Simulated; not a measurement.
# Ca2Cd4B8, r2SCAN: a self-consistent calculation at fixed positions

Program: an electronic-structure code (development build), plane waves with its own PAW datasets. The cell is a known structure type with other elements put in, at an estimated volume. It was generated, and needn't be a real material.

## Input

Lengths are in Å, energies in eV and positions fractional. Keys for the starting density, mixing and convergence are left out.

```yaml
crystal:
  lattice:
    - [0.0, 6.115014, 0.0]
    - [6.115014, 0.0, 0.0]
    - [3.057507, 3.057507, -5.129041]
  atoms:
    - { symbol: Ca, position: [0.375, 0.125, 0.75] }
    - { symbol: Ca, position: [0.625, 0.875, 0.25] }
    - { symbol: Cd, position: [0.5, 0.5, 0.0] }
    - { symbol: Cd, position: [0.0, 0.5, 0.5] }
    - { symbol: Cd, position: [0.0, 0.5, 0.0] }
    - { symbol: Cd, position: [0.0, 0.0, 0.5] }
    - { symbol: B, position: [0.3714, 0.4786, 0.35] }
    - { symbol: B, position: [0.9786, 0.2786, 0.85] }
    - { symbol: B, position: [0.7786, 0.1714, 0.35] }
    - { symbol: B, position: [0.6714, 0.8714, 0.85] }
    - { symbol: B, position: [0.6286, 0.5214, 0.65] }
    - { symbol: B, position: [0.0214, 0.7214, 0.15] }
    - { symbol: B, position: [0.2214, 0.8286, 0.65] }
    - { symbol: B, position: [0.3286, 0.1286, 0.15] }
kpoints:
  mp_grid: { grid: [4, 4, 4], shift: [0.0, 0.0, 0.5] }
magnetization:
  spin_polarized: false
scf:
  occupations: { method: gaussian, width: 0.0335 }
  lower_state_search: "off"
hamiltonian:
  pseudopotentials: { kind: paw }
  xc: r2scan
basis:
  ecutwfc: 500
```

## Result

- Free energy: -37939.9216 eV per cell, -2709.9944 eV per atom (its zero depends on the PAW datasets)
- Energy extrapolated to zero smearing: -37939.9193 eV per cell
- Valence electrons: 124
- k-points at the start of the run: 12
- Spin: not polarised

Electrons near each atom are the smooth valence density's integral over a sphere (radii in Å: Ca 1.40, Cd 1.40, B 1.15). The spheres may overlap, only waves up to 11 Å⁻¹ are summed, and the values aren't ionic charges.

| Atom | Electrons |
|---|---|
| Ca 1 | 8.78 |
| Ca 2 | 8.78 |
| Cd 3 | 19.57 |
| Cd 4 | 19.57 |
| Cd 5 | 19.57 |
| Cd 6 | 19.57 |
| B 7 | 2.71 |
| B 8 | 2.71 |
| B 9 | 2.71 |
| B 10 | 2.71 |
| B 11 | 2.71 |
| B 12 | 2.71 |
| B 13 | 2.71 |
| B 14 | 2.71 |

Long-wave Fourier components of the smooth valence density, as its integral over the cell times exp(-iG·r), in electrons:

| h k l | d, Å | Re | Im |
|---|---|---|---|
| 0 1 0 | 5.253 | -23.2 | 0.00 |
| 0 1 1 | 5.253 | -23.2 | 0.00 |
| 1 0 0 | 5.253 | 23.2 | 0.00 |
| 1 0 1 | 5.253 | -23.2 | 0.00 |
| 1 1 0 | 3.306 | -10.4 | 0.00 |
| 1 1 2 | 3.306 | 10.4 | 0.00 |
| 1 -1 1 | 3.306 | 10.4 | 0.00 |
| 1 -1 -1 | 3.306 | -10.4 | 0.00 |
| 0 2 1 | 3.058 | 4.85 | 0.00 |
| 2 0 1 | 3.058 | -4.85 | 0.00 |
| 0 1 2 | 2.985 | -31.3 | 0.00 |
| 0 1 -1 | 2.985 | -31.3 | 0.00 |
| 1 0 2 | 2.985 | 31.3 | 0.00 |
| 1 0 -1 | 2.985 | -31.3 | 0.00 |

This state isn't known to be the ground state.
